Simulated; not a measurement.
# F6NaScRb2, HSE06: a self-consistent calculation at fixed positions

Program: an electronic-structure code (development build), plane waves with its own PAW datasets. The cell is a known structure type with other elements put in, at an estimated volume. It was generated, and needn't be a real material.

## Input

Lengths are in Å, energies in eV and positions fractional. Keys for the starting density, mixing and convergence are left out.

```yaml
crystal:
  lattice:
    - [0.0, 4.274827, 4.274827]
    - [4.274827, 0.0, 4.274827]
    - [4.274827, 4.274827, 0.0]
  atoms:
    - { symbol: F, position: [0.77, 0.23, 0.23] }
    - { symbol: F, position: [0.23, 0.77, 0.23] }
    - { symbol: F, position: [0.23, 0.77, 0.77] }
    - { symbol: F, position: [0.77, 0.23, 0.77] }
    - { symbol: F, position: [0.23, 0.23, 0.77] }
    - { symbol: F, position: [0.77, 0.77, 0.23] }
    - { symbol: Na, position: [0.5, 0.5, 0.5] }
    - { symbol: Sc, position: [0.0, 0.0, 0.0] }
    - { symbol: Rb, position: [0.25, 0.25, 0.25] }
    - { symbol: Rb, position: [0.75, 0.75, 0.75] }
kpoints:
  mp_grid: { grid: [2, 2, 2], shift: [0, 0, 0] }
magnetization:
  spin_polarized: false
scf:
  occupations: { method: fermi_dirac }
hamiltonian:
  pseudopotentials: { kind: paw }
  xc: hse06
basis:
  ecutwfc: 420
```

## Result

The hybrid ran on the mesh above. Its free energy and density were then corrected to a 4×4×4 mesh, by adding the change that a PBE run showed between the two meshes.

- Free energy: -15028.0907 eV per cell, -1502.8091 eV per atom (its zero depends on the PAW datasets)
- Valence electrons: 80
- k-points at the start of the run: 3
- Spin: not polarised

Electrons near each atom are the smooth valence density's integral over a sphere (radii in Å: F 0.96, Na 1.40, Sc 1.40, Rb 1.40). The spheres may overlap, only waves up to 11 Å⁻¹ are summed, and the values aren't ionic charges.

| Atom | Electrons |
|---|---|
| F 1 | 6.78 |
| F 2 | 6.78 |
| F 3 | 6.78 |
| F 4 | 6.78 |
| F 5 | 6.78 |
| F 6 | 6.78 |
| Na 7 | 8.39 |
| Sc 8 | 10.54 |
| Rb 9 | 7.46 |
| Rb 10 | 7.46 |

Long-wave Fourier components of the smooth valence density, as its integral over the cell times exp(-iG·r), in electrons:

| h k l | d, Å | Re | Im |
|---|---|---|---|
| 1 1 1 | 4.936 | 5.55 | 0.00 |
| 0 0 1 | 4.936 | 5.55 | 0.00 |
| 0 1 0 | 4.936 | 5.55 | 0.00 |
| 1 0 0 | 4.936 | 5.55 | 0.00 |
| 0 1 1 | 4.275 | 16.7 | 0.00 |
| 1 0 1 | 4.275 | 16.7 | 0.00 |
| 1 1 0 | 4.275 | 16.7 | 0.00 |
| 1 2 1 | 3.023 | 10.9 | 0.00 |
| 2 1 1 | 3.023 | 10.9 | 0.00 |
| 0 1 -1 | 3.023 | 10.9 | 0.00 |
| 1 0 -1 | 3.023 | 10.9 | 0.00 |
| 1 1 2 | 3.023 | 10.9 | 0.00 |
| 1 -1 0 | 3.023 | 10.9 | 0.00 |
| 0 1 2 | 2.578 | -1.97 | 0.00 |

This state isn't known to be the ground state.
